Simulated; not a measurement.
# O8Mg2Na4Si2, PBE: a self-consistent calculation at fixed positions

Program: an electronic-structure code (development build), plane waves with its own PAW datasets. The cell is a slab in vacuum. It was generated, and needn't be a real material.

## Input

Lengths are in Å, energies in eV and positions fractional. Keys for the starting density, mixing and convergence are left out.

```yaml
crystal:
  lattice:
    - [5.332972, 0.0, 0.0]
    - [-0.057676, 8.886348, 0.0]
    - [0.0, 0.0, 11.421601]
  atoms:
    - { symbol: O, position: [0.430454, 0.615713, 0.116246] }
    - { symbol: O, position: [0.971824, 0.008923, 0.209475] }
    - { symbol: O, position: [0.33384, 0.944888, 0.369585] }
    - { symbol: O, position: [0.817285, 0.750883, 0.020865] }
    - { symbol: Mg, position: [0.988757, 0.961651, 0.072238] }
    - { symbol: Mg, position: [0.529285, 0.400941, 0.119894] }
    - { symbol: O, position: [0.377842, 0.913224, 0.044138] }
    - { symbol: O, position: [0.872463, 0.366852, 0.075174] }
    - { symbol: O, position: [0.414452, 0.274485, 0.270639] }
    - { symbol: O, position: [0.936689, 0.727508, 0.333217] }
    - { symbol: Na, position: [0.022564, 0.2404, 0.246538] }
    - { symbol: Na, position: [0.521686, 0.711971, 0.301691] }
    - { symbol: Na, position: [0.000514, 0.594217, 0.172279] }
    - { symbol: Na, position: [0.505182, 0.046585, 0.203816] }
    - { symbol: Si, position: [0.052881, 0.948547, 0.34062] }
    - { symbol: Si, position: [0.485499, 0.729812, 0.005489] }
kpoints:
  mp_grid: { grid: [4, 2, 1], shift: [0.0, 0.0, 0.0] }
magnetization:
  spin_polarized: false
scf:
  occupations: { method: fermi_dirac }
  lower_state_search: "off"
hamiltonian:
  pseudopotentials: { kind: paw }
  xc: pbe
basis:
  ecutwfc: 420
```

## Result

- Free energy: -15606.0941 eV per cell, -975.3809 eV per atom (its zero depends on the PAW datasets)
- Energy extrapolated to zero smearing: -15605.9474 eV per cell
- Valence electrons: 112
- k-points at the start of the run: 6
- Spin: not polarised

Electrons near each atom are the smooth valence density's integral over a sphere (radii in Å: O 0.95, Mg 1.40, Na 1.40, Si 1.40). The spheres may overlap, only waves up to 11 Å⁻¹ are summed, and the values aren't ionic charges.

| Atom | Electrons |
|---|---|
| O 1 | 5.79 |
| O 2 | 5.94 |
| O 3 | 5.77 |
| O 4 | 5.62 |
| Mg 5 | 10.02 |
| Mg 6 | 9.39 |
| O 7 | 5.65 |
| O 8 | 5.49 |
| O 9 | 5.48 |
| O 10 | 5.48 |
| Na 11 | 8.57 |
| Na 12 | 8.32 |
| Na 13 | 8.40 |
| Na 14 | 8.48 |
| Si 15 | 5.39 |
| Si 16 | 4.81 |

Long-wave Fourier components of the smooth valence density, as its integral over the cell times exp(-iG·r), in electrons:

| h k l | d, Å | Re | Im |
|---|---|---|---|
| 0 0 1 | 11.422 | 36.2 | -77.0 |
| 0 1 0 | 8.886 | 10.0 | 13.3 |
| 0 1 1 | 7.014 | -1.54 | -2.66 |
| 0 1 -1 | 7.014 | -5.37 | 9.38 |
| 0 0 2 | 5.711 | -17.6 | -25.4 |
| 1 0 0 | 5.333 | 0.13 | -0.31 |
| 1 0 1 | 4.832 | -0.98 | 7.70 |
| 1 0 -1 | 4.832 | 4.87 | 7.60 |
| 0 1 2 | 4.804 | -9.30 | 21.2 |
| 0 1 -2 | 4.804 | 7.46 | 3.91 |
| 1 -1 0 | 4.586 | 8.04 | -8.64 |
| 1 1 0 | 4.560 | 2.61 | -9.38 |
| 0 2 0 | 4.443 | 0.35 | 4.72 |
| 1 -1 1 | 4.256 | -0.35 | -6.16 |

This state isn't known to be the ground state.
